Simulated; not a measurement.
# Zn3Ag3F9, PBE: a self-consistent calculation at fixed positions

Program: an electronic-structure code (development build), plane waves with its own PAW datasets. The cell is a slab in vacuum. It was generated, and needn't be a real material.

## Input

Lengths are in Å, energies in eV and positions fractional. Keys for the starting density, mixing and convergence are left out.

```yaml
crystal:
  lattice:
    - [3.942394, 0.0, 0.0]
    - [0.0043, -3.92326, 0.0]
    - [0.0, 0.0, 27.02968715]
  atoms:
    - { symbol: Zn, position: [0.478512, 0.46832, 0.31446905] }
    - { symbol: Zn, position: [0.486806, 0.492946, 0.45893352] }
    - { symbol: Zn, position: [0.470648, 0.492286, 0.60151615] }
    - { symbol: Ag, position: [0.017298, 0.957534, 0.39277322] }
    - { symbol: Ag, position: [0.023853, 0.985265, 0.53670516] }
    - { symbol: Ag, position: [0.99141, 0.937491, 0.68553095] }
    - { symbol: F, position: [0.517452, 0.480558, 0.38613365] }
    - { symbol: F, position: [0.484471, 0.474404, 0.534718] }
    - { symbol: F, position: [0.501066, 0.459239, 0.68084001] }
    - { symbol: F, position: [0.484505, 0.00228, 0.31801957] }
    - { symbol: F, position: [0.493252, 0.000522, 0.46327429] }
    - { symbol: F, position: [0.514397, 0.016987, 0.60429184] }
    - { symbol: F, position: [0.979035, 0.502326, 0.31689543] }
    - { symbol: F, position: [0.985795, 0.475642, 0.46464587] }
    - { symbol: F, position: [0.009345, 0.451972, 0.60301615] }
kpoints:
  mp_grid: { grid: [5, 5, 1], shift: [0.5, 0.5, 0.0] }
magnetization:
  spin_polarized: false
scf:
  occupations: { method: fermi_dirac }
  lower_state_search: "off"
hamiltonian:
  pseudopotentials: { kind: paw }
  xc: pbe
efield:
  axis: 3
  dipole_correction: true
basis:
  ecutwfc: 420
```

## Result

- Free energy: -40002.8100 eV per cell, -2666.8540 eV per atom (its zero depends on the PAW datasets)
- Energy extrapolated to zero smearing: -40002.8097 eV per cell
- Valence electrons: 156
- k-points at the start of the run: 13
- Spin: not polarised

Electrons near each atom are the smooth valence density's integral over a sphere (radii in Å: Zn 1.40, Ag 1.40, F 0.96). The spheres may overlap, only waves up to 11 Å⁻¹ are summed, and the values aren't ionic charges.

| Atom | Electrons |
|---|---|
| Zn 1 | 11.85 |
| Zn 2 | 11.93 |
| Zn 3 | 12.37 |
| Ag 4 | 17.70 |
| Ag 5 | 17.73 |
| Ag 6 | 17.63 |
| F 7 | 6.73 |
| F 8 | 6.77 |
| F 9 | 6.62 |
| F 10 | 6.73 |
| F 11 | 6.73 |
| F 12 | 6.73 |
| F 13 | 6.71 |
| F 14 | 6.72 |
| F 15 | 6.74 |

Long-wave Fourier components of the smooth valence density, as its integral over the cell times exp(-iG·r), in electrons:

| h k l | d, Å | Re | Im |
|---|---|---|---|
| 0 0 1 | 27.030 | -112 | -1.14 |
| 0 0 2 | 13.515 | 23.2 | 1.15 |
| 0 0 3 | 9.010 | 29.7 | 0.52 |
| 0 0 4 | 6.757 | -18.3 | -2.97 |
| 0 0 5 | 5.406 | -13.6 | 3.96 |
| 0 0 6 | 4.505 | 13.7 | -1.91 |
| 1 0 0 | 3.942 | -2.34 | -5.98 |
| 0 1 0 | 3.923 | -3.26 | 1.44 |
| 1 0 1 | 3.901 | 1.02 | 15.3 |
| 1 0 -1 | 3.901 | 2.78 | -4.82 |
| 0 1 1 | 3.883 | 0.12 | 9.47 |
| 0 1 -1 | 3.883 | 4.42 | -9.48 |
| 0 0 7 | 3.861 | 15.1 | -2.14 |
| 1 0 2 | 3.785 | -0.79 | -7.62 |

This state isn't known to be the ground state.
